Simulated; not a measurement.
# Br2Lu2O2, a composed functional: a self-consistent calculation at fixed positions

Program: an electronic-structure code (development build), plane waves with its own PAW datasets. The cell is a known structure type with other elements put in, at an estimated volume. It was generated, and needn't be a real material.

## Input

Lengths are in Å, energies in eV and positions fractional. Keys for the starting density, mixing and convergence are left out.

```yaml
crystal:
  lattice:
    - [3.770772, 0.0, 0.0]
    - [0.0, 3.770772, 0.0]
    - [0.0, 0.0, 8.278421]
  atoms:
    - { symbol: Br, position: [0.0, 0.5, 0.67] }
    - { symbol: Br, position: [0.5, 0.0, 0.33] }
    - { symbol: Lu, position: [0.0, 0.5, 0.133] }
    - { symbol: Lu, position: [0.5, 0.0, 0.867] }
    - { symbol: O, position: [0.0, 0.0, 0.0] }
    - { symbol: O, position: [0.5, 0.5, 0.0] }
kpoints:
  mp_grid: { grid: [3, 3, 2], shift: [0, 0, 0] }
magnetization:
  spin_polarized: false
scf:
  occupations: { method: gaussian, width: 0.1598 }
hamiltonian:
  pseudopotentials: { kind: paw }
  xc: { exchange: pbesol, correlation: pbesol, exx: { coeff: 0.283 } }
basis:
  ecutwfc: 420
```

## Result

The hybrid ran on the mesh above. Its free energy and density were then corrected to a 5×5×2 mesh, by adding the change that a PBEsol run showed between the two meshes.

- Free energy: -35939.9359 eV per cell, -5989.9893 eV per atom (its zero depends on the PAW datasets)
- Valence electrons: 76
- k-points at the start of the run: 6
- Spin: not polarised

Electrons near each atom are the smooth valence density's integral over a sphere (radii in Å: Br 1.40, Lu 1.40, O 0.95). The spheres may overlap, only waves up to 11 Å⁻¹ are summed, and the values aren't ionic charges.

| Atom | Electrons |
|---|---|
| Br 1 | 6.13 |
| Br 2 | 6.13 |
| Lu 3 | 23.02 |
| Lu 4 | 23.02 |
| O 5 | 5.84 |
| O 6 | 5.84 |

Long-wave Fourier components of the smooth valence density, as its integral over the cell times exp(-iG·r), in electrons:

| h k l | d, Å | Re | Im |
|---|---|---|---|
| 0 0 1 | 8.278 | 37.0 | 0.00 |
| 0 0 2 | 4.139 | 2.00 | 0.00 |
| 0 1 1 | 3.432 | 0.00 | 20.9 |
| 0 1 -1 | 3.432 | 0.00 | -20.9 |
| 1 0 1 | 3.432 | 0.00 | -20.9 |
| 1 0 -1 | 3.432 | 0.00 | 20.9 |
| 0 1 2 | 2.788 | 0.00 | 37.0 |
| 0 1 -2 | 2.788 | 0.00 | -37.0 |
| 1 0 2 | 2.788 | 0.00 | -37.0 |
| 1 0 -2 | 2.788 | 0.00 | 37.0 |
| 0 0 3 | 2.760 | -13.1 | 0.00 |
| 1 1 0 | 2.666 | -27.9 | 0.00 |
| 1 -1 0 | 2.666 | -27.9 | 0.00 |
| 1 1 1 | 2.538 | -10.8 | 0.00 |

This state isn't known to be the ground state.
